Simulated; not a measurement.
# Nd2Zn9Hg, a composed functional: a self-consistent calculation at fixed positions

Program: an electronic-structure code (development build), plane waves with its own PAW datasets. The cell is a crystal's, with a point defect. It was generated, and needn't be a real material.

## Input

Lengths are in Å, energies in eV and positions fractional. Keys for the starting density, mixing and convergence are left out.

```yaml
crystal:
  lattice:
    - [2.807809, 4.8472, 0.005271]
    - [-2.796833, 4.840863, -0.001481]
    - [0.010604, 0.003436, 8.777237]
  atoms:
    - { symbol: Nd, position: [0.007386, 0.962831, 0.990397], spin: 3.0 }
    - { symbol: Nd, position: [0.018377, 0.975605, 0.517806], spin: 3.0 }
    - { symbol: Zn, position: [0.498032, 0.483598, 0.249654] }
    - { symbol: Zn, position: [0.507414, 0.476454, 0.74115] }
    - { symbol: Zn, position: [0.46907, 0.02135, 0.256963] }
    - { symbol: Zn, position: [0.506958, 0.018184, 0.756582] }
    - { symbol: Zn, position: [0.035971, 0.515191, 0.257491] }
    - { symbol: Zn, position: [0.962437, 0.565775, 0.769844] }
    - { symbol: Hg, position: [0.330309, 0.343438, 0.989225] }
    - { symbol: Zn, position: [0.32091, 0.345248, 0.54075] }
    - { symbol: Zn, position: [0.656663, 0.597996, 0.994275] }
    - { symbol: Zn, position: [0.675698, 0.670165, 0.514409] }
kpoints:
  mp_grid: { grid: [4, 4, 2], shift: [0.0, 0.0, 0.0] }
magnetization:
  spin_polarized: true
scf:
  occupations: { method: fermi_dirac }
hamiltonian:
  pseudopotentials: { kind: paw }
  xc: { exchange: rpw86, correlation: lyp }
basis:
  ecutwfc: 420
```

## Result

- Free energy: -58788.1044 eV per cell, -4899.0087 eV per atom (its zero depends on the PAW datasets)
- Energy extrapolated to zero smearing: -58787.9478 eV per cell
- Valence electrons: 156
- k-points at the start of the run: 20
- Spin: collinear
- Total spin moment of the cell: about 7.2 μB

Electrons near each atom are the smooth valence density's integral over a sphere (radii in Å: Nd 1.40, Zn 1.40, Hg 1.40). The spheres may overlap, only waves up to 11 Å⁻¹ are summed, and the values aren't ionic charges. The spin moments are the program's own, from other spheres that don't overlap.

| Atom | Electrons | Spin moment, μB |
|---|---|---|
| Nd 1 | 11.58 | 3.40 |
| Nd 2 | 11.52 | 3.41 |
| Zn 3 | 11.29 | 0.00 |
| Zn 4 | 11.49 | 0.00 |
| Zn 5 | 11.18 | 0.00 |
| Zn 6 | 11.47 | 0.00 |
| Zn 7 | 11.24 | 0.00 |
| Zn 8 | 11.44 | 0.00 |
| Hg 9 | 18.84 | 0.00 |
| Zn 10 | 11.38 | 0.00 |
| Zn 11 | 11.34 | 0.00 |
| Zn 12 | 11.24 | 0.00 |

Long-wave Fourier components of the smooth valence density, as its integral over the cell times exp(-iG·r), in electrons:

| h k l | d, Å | Re | Im |
|---|---|---|---|
| 0 0 1 | 8.777 | 8.04 | 7.68 |
| 1 0 0 | 4.856 | -23.6 | -8.65 |
| 0 1 0 | 4.847 | -28.2 | -3.30 |
| 1 1 0 | 4.844 | -18.9 | 15.3 |
| 0 0 2 | 4.389 | 3.18 | -0.84 |
| 1 0 1 | 4.254 | -8.24 | -5.27 |
| 0 1 -1 | 4.246 | -5.70 | -6.49 |
| 1 0 -1 | 4.245 | 2.19 | -3.58 |
| 1 1 1 | 4.242 | -1.25 | 4.36 |
| 0 1 1 | 4.240 | -7.88 | -6.90 |
| 1 1 -1 | 4.240 | 4.34 | 6.09 |
| 1 0 2 | 3.260 | 12.1 | -0.50 |
| 0 1 -2 | 3.256 | 9.44 | -2.45 |
| 1 1 2 | 3.254 | 16.4 | -7.04 |

This state isn't known to be the ground state. An open f shell has many self-consistent states, and a run often ends in a higher one.
